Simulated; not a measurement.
# W2Se4, ωPBEh: a self-consistent calculation at fixed positions

Program: an electronic-structure code (development build), plane waves with its own PAW datasets. The cell is a known structure type with other elements put in, at an estimated volume. It was generated, and needn't be a real material.

## Input

Lengths are in Å, energies in eV and positions fractional. Keys for the starting density, mixing and convergence are left out.

```yaml
crystal:
  lattice:
    - [1.676961, 2.904581, 0.0]
    - [-1.676961, 2.904581, 0.0]
    - [0.0, 0.0, 13.183656]
  atoms:
    - { symbol: W, position: [0.33333, 0.33334, 0.25], spin: 1.0 }
    - { symbol: W, position: [0.66666, 0.66667, 0.75], spin: 1.0 }
    - { symbol: Se, position: [0.33333, 0.33334, 0.625], spin: 0.0 }
    - { symbol: Se, position: [0.66666, 0.66667, 0.125], spin: 0.0 }
    - { symbol: Se, position: [0.33333, 0.33334, 0.875], spin: 0.0 }
    - { symbol: Se, position: [0.66667, 0.66667, 0.375], spin: 0.0 }
kpoints:
  mp_grid: { grid: [4, 4, 1], shift: [0, 0, 0] }
magnetization:
  spin_polarized: true
scf:
  occupations: { method: fermi_dirac }
hamiltonian:
  pseudopotentials: { kind: paw }
  xc: wpbeh
basis:
  ecutwfc: 420
```

## Result

The hybrid ran on the mesh above. Its free energy and density were then corrected to a 6×6×2 mesh, by adding the change that a PBE run showed between the two meshes.

- Free energy: -42635.7823 eV per cell, -7105.9637 eV per atom (its zero depends on the PAW datasets)
- Valence electrons: 92
- k-points at the start of the run: 4
- Spin: collinear, with every site's spin moment under 0.01 μB

Electrons near each atom are the smooth valence density's integral over a sphere (radii in Å: W 1.40, Se 1.40). The spheres may overlap, only waves up to 11 Å⁻¹ are summed, and the values aren't ionic charges.

| Atom | Electrons |
|---|---|
| W 1 | 12.52 |
| W 2 | 12.52 |
| Se 3 | 15.21 |
| Se 4 | 15.21 |
| Se 5 | 15.21 |
| Se 6 | 15.21 |

Long-wave Fourier components of the smooth valence density, as its integral over the cell times exp(-iG·r), in electrons:

| h k l | d, Å | Re | Im |
|---|---|---|---|
| 0 0 2 | 6.592 | -24.0 | 0.00 |
| 0 0 4 | 3.296 | -29.9 | 0.00 |
| 0 1 0 | 2.905 | -28.4 | 0.00 |
| 1 0 0 | 2.905 | -28.4 | 0.00 |
| 1 1 0 | 2.905 | -28.4 | 0.00 |
| 0 1 1 | 2.837 | 13.9 | 0.00 |
| 0 1 -1 | 2.837 | -13.9 | 0.00 |
| 1 0 1 | 2.837 | 13.9 | 0.00 |
| 1 0 -1 | 2.837 | -13.9 | 0.00 |
| 1 1 1 | 2.837 | -13.9 | 0.00 |
| 1 1 -1 | 2.837 | 13.9 | 0.00 |
| 0 1 2 | 2.658 | 6.17 | 0.00 |
| 0 1 -2 | 2.658 | 6.17 | 0.00 |
| 1 0 2 | 2.658 | 6.17 | 0.00 |

This state isn't known to be the ground state.
